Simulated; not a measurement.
# P2Cu2Hf2, a composed functional: a self-consistent calculation at fixed positions

Program: an electronic-structure code (development build), plane waves with its own PAW datasets. The cell is strained, with displaced atoms. It was generated, and needn't be a real material.

## Input

Lengths are in Å, energies in eV and positions fractional. Keys for the starting density, mixing and convergence are left out.

```yaml
crystal:
  lattice:
    - [5.623675, 3.281223, -0.02104]
    - [-1.898571, 3.322815, -0.015341]
    - [1.857932, 3.270628, 6.105072]
  atoms:
    - { symbol: P, position: [0.0658, 0.425258, 0.213349] }
    - { symbol: P, position: [0.541951, 0.882467, 0.24011] }
    - { symbol: Cu, position: [0.342321, 0.682045, 0.613391], spin: 1.0 }
    - { symbol: Cu, position: [0.877928, 0.175735, 0.627548], spin: 1.0 }
    - { symbol: Hf, position: [0.990694, 0.017352, 0.977415] }
    - { symbol: Hf, position: [0.505642, 0.496741, 0.982906] }
kpoints:
  mp_grid: { grid: [2, 3, 2], shift: [0, 0, 0] }
magnetization:
  spin_polarized: true
scf:
  occupations: { method: cold, width: 0.0113 }
hamiltonian:
  pseudopotentials: { kind: paw }
  xc: { exchange: pbe, correlation: pbe, exx: { coeff: 0.059 } }
basis:
  ecutwfc: 420
```

## Result

The hybrid ran on the mesh above. Its free energy and density were then corrected to a 3×5×3 mesh, by adding the change that a PBE run showed between the two meshes.

- Free energy: -46202.3930 eV per cell, -7700.3988 eV per atom (its zero depends on the PAW datasets)
- Valence electrons: 100
- k-points at the start of the run: 8
- Spin: collinear, with every site's spin moment under 0.01 μB

Electrons near each atom are the smooth valence density's integral over a sphere (radii in Å: P 1.39, Cu 1.40, Hf 1.40). The spheres may overlap, only waves up to 11 Å⁻¹ are summed, and the values aren't ionic charges.

| Atom | Electrons |
|---|---|
| P 1 | 4.53 |
| P 2 | 4.56 |
| Cu 3 | 18.27 |
| Cu 4 | 18.19 |
| Hf 5 | 23.71 |
| Hf 6 | 23.75 |

Long-wave Fourier components of the smooth valence density, as its integral over the cell times exp(-iG·r), in electrons:

| h k l | d, Å | Re | Im |
|---|---|---|---|
| 0 0 1 | 6.123 | 21.3 | 22.1 |
| 1 0 0 | 5.764 | 2.81 | -0.89 |
| 1 0 1 | 5.734 | -0.98 | 8.31 |
| 0 1 0 | 3.661 | 0.07 | -1.66 |
| 0 1 1 | 3.644 | 1.09 | -1.88 |
| 1 0 -1 | 3.468 | -1.23 | 0.55 |
| 1 0 2 | 3.449 | -4.54 | -2.42 |
| 1 1 1 | 3.312 | 18.6 | 32.8 |
| 1 -1 0 | 3.286 | 21.1 | 32.8 |
| 2 0 1 | 3.255 | 17.8 | -22.8 |
| 0 0 2 | 3.062 | 32.0 | -21.9 |
| 1 1 0 | 2.926 | 58.6 | -8.59 |
| 1 1 2 | 2.901 | 30.4 | -18.6 |
| 1 -1 1 | 2.900 | 26.2 | -18.3 |

This state isn't known to be the ground state.
